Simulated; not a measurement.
# Nb4Pt4Si4, r2SCAN: a self-consistent calculation at fixed positions

Program: an electronic-structure code (development build), plane waves with its own PAW datasets. The cell is strained, with displaced atoms. It was generated, and needn't be a real material.

## Input

Lengths are in Å, energies in eV and positions fractional. Keys for the starting density, mixing and convergence are left out.

```yaml
crystal:
  lattice:
    - [6.512523, -0.01604, -0.200765]
    - [-0.00955, 3.814914, -0.212903]
    - [-0.230358, -0.4103, 7.682429]
  atoms:
    - { symbol: Nb, position: [0.03074, 0.235825, 0.162214] }
    - { symbol: Nb, position: [0.473365, 0.788601, 0.665888] }
    - { symbol: Nb, position: [0.522246, 0.169947, 0.316245] }
    - { symbol: Nb, position: [0.965318, 0.79078, 0.833864] }
    - { symbol: Pt, position: [0.138176, 0.123767, 0.576595] }
    - { symbol: Pt, position: [0.332412, 0.718285, 0.061503] }
    - { symbol: Pt, position: [0.642895, 0.210158, 0.944932] }
    - { symbol: Pt, position: [0.845295, 0.602661, 0.454037] }
    - { symbol: Si, position: [0.761785, 0.220852, 0.611661] }
    - { symbol: Si, position: [0.750479, 0.724797, 0.131782] }
    - { symbol: Si, position: [0.274175, 0.18539, 0.866465] }
    - { symbol: Si, position: [0.238126, 0.749568, 0.359734] }
kpoints:
  mp_grid: { grid: [3, 5, 3], shift: [0.5, 0.0, 0.5] }
magnetization:
  spin_polarized: false
scf:
  occupations: { method: fermi_dirac }
  lower_state_search: "off"
hamiltonian:
  pseudopotentials: { kind: paw }
  xc: r2scan
basis:
  ecutwfc: 500
```

## Result

- Free energy: -70964.2314 eV per cell, -5913.6860 eV per atom (its zero depends on the PAW datasets)
- Energy extrapolated to zero smearing: -70964.0964 eV per cell
- Valence electrons: 140
- k-points at the start of the run: 23
- Spin: not polarised

Electrons near each atom are the smooth valence density's integral over a sphere (radii in Å: Nb 1.40, Pt 1.40, Si 1.40). The spheres may overlap, only waves up to 11 Å⁻¹ are summed, and the values aren't ionic charges.

| Atom | Electrons |
|---|---|
| Nb 1 | 11.35 |
| Nb 2 | 11.37 |
| Nb 3 | 11.32 |
| Nb 4 | 11.33 |
| Pt 5 | 17.45 |
| Pt 6 | 17.35 |
| Pt 7 | 17.31 |
| Pt 8 | 17.43 |
| Si 9 | 4.32 |
| Si 10 | 3.82 |
| Si 11 | 4.20 |
| Si 12 | 4.09 |

Long-wave Fourier components of the smooth valence density, as its integral over the cell times exp(-iG·r), in electrons:

| h k l | d, Å | Re | Im |
|---|---|---|---|
| 0 0 1 | 7.637 | 1.55 | 1.47 |
| 1 0 0 | 6.503 | 1.27 | -0.39 |
| 1 0 -1 | 5.108 | -12.7 | -4.71 |
| 1 0 1 | 4.808 | -13.9 | -0.67 |
| 0 0 2 | 3.818 | 19.6 | -5.71 |
| 0 1 0 | 3.798 | 9.45 | -0.50 |
| 0 1 -1 | 3.559 | 8.38 | -9.79 |
| 1 0 -2 | 3.385 | 27.0 | 5.98 |
| 1 -1 0 | 3.294 | -9.60 | -9.29 |
| 1 1 0 | 3.266 | 2.58 | -10.6 |
| 0 1 1 | 3.262 | -5.56 | 8.04 |
| 2 0 0 | 3.252 | 7.38 | -0.88 |
| 1 0 2 | 3.208 | -22.7 | 0.33 |
| 1 1 -1 | 3.148 | 25.4 | 15.6 |

This state isn't known to be the ground state.
